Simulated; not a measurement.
# Dy2S2O5Ti2, a composed functional: a self-consistent calculation at fixed positions

Program: an electronic-structure code (development build), plane waves with its own PAW datasets. The cell is a known structure type with other elements put in, then strained and with its atoms displaced. It was generated, and needn't be a real material.

## Input

Lengths are in Å, energies in eV and positions fractional. Keys for the starting density, mixing and convergence are left out.

```yaml
crystal:
  lattice:
    - [-0.000808, 3.797971, -0.000712]
    - [3.798048, -0.000808, 0.000887]
    - [1.895941, 1.900731, -11.470813]
  atoms:
    - { symbol: Dy, position: [0.159905, 0.13951, 0.675046] }
    - { symbol: Dy, position: [0.831005, 0.85286, 0.32899] }
    - { symbol: S, position: [0.72782, 0.720958, 0.583034] }
    - { symbol: S, position: [0.28367, 0.29875, 0.404431] }
    - { symbol: O, position: [0.096605, 0.617628, 0.80111] }
    - { symbol: O, position: [0.581528, 0.075965, 0.807605] }
    - { symbol: O, position: [0.903563, 0.380085, 0.20569] }
    - { symbol: O, position: [0.414399, 0.877623, 0.197475] }
    - { symbol: Ti, position: [0.548532, 0.579778, 0.837937] }
    - { symbol: Ti, position: [0.405784, 0.4311, 0.160162] }
    - { symbol: O, position: [0.486806, 0.460135, 0.001918] }
kpoints:
  mp_grid: { grid: [5, 5, 2], shift: [0.0, 0.0, 0.5] }
magnetization:
  spin_polarized: false
scf:
  occupations: { method: fermi_dirac }
  lower_state_search: standard
hamiltonian:
  pseudopotentials: { kind: paw }
  xc: { exchange: r2scan, correlation: pbe }
basis:
  ecutwfc: 500
```

## Result

- Free energy: -30908.3086 eV per cell, -2809.8462 eV per atom (its zero depends on the PAW datasets)
- Energy extrapolated to zero smearing: -30908.0508 eV per cell
- Valence electrons: 106
- k-points at the start of the run: 25
- Spin: not polarised

Electrons near each atom are the smooth valence density's integral over a sphere (radii in Å: Dy 1.40, S 1.32, O 0.95, Ti 1.40). The spheres may overlap, only waves up to 11 Å⁻¹ are summed, and the values aren't ionic charges.

| Atom | Electrons |
|---|---|
| Dy 1 | 17.79 |
| Dy 2 | 17.80 |
| S 3 | 5.44 |
| S 4 | 5.47 |
| O 5 | 5.83 |
| O 6 | 5.82 |
| O 7 | 5.81 |
| O 8 | 5.82 |
| Ti 9 | 11.94 |
| Ti 10 | 11.99 |
| O 11 | 5.75 |

Long-wave Fourier components of the smooth valence density, as its integral over the cell times exp(-iG·r), in electrons:

| h k l | d, Å | Re | Im |
|---|---|---|---|
| 0 0 1 | 11.471 | -1.97 | -0.32 |
| 0 0 2 | 5.735 | -36.0 | 1.24 |
| 0 0 3 | 3.824 | 1.58 | -0.54 |
| 0 1 0 | 3.747 | -2.81 | 0.93 |
| 1 0 1 | 3.747 | -6.36 | -2.38 |
| 0 1 1 | 3.747 | -10.2 | 0.64 |
| 1 0 0 | 3.747 | -6.77 | -2.24 |
| 0 1 -1 | 3.402 | -26.5 | -3.03 |
| 1 0 2 | 3.402 | -26.7 | 0.01 |
| 1 0 -1 | 3.401 | -30.5 | -2.11 |
| 0 1 2 | 3.401 | -27.3 | -1.36 |
| 0 1 -2 | 2.926 | 9.07 | -1.82 |
| 1 0 3 | 2.926 | 12.2 | 1.48 |
| 1 0 -2 | 2.925 | 11.6 | 2.14 |

This state isn't known to be the ground state.
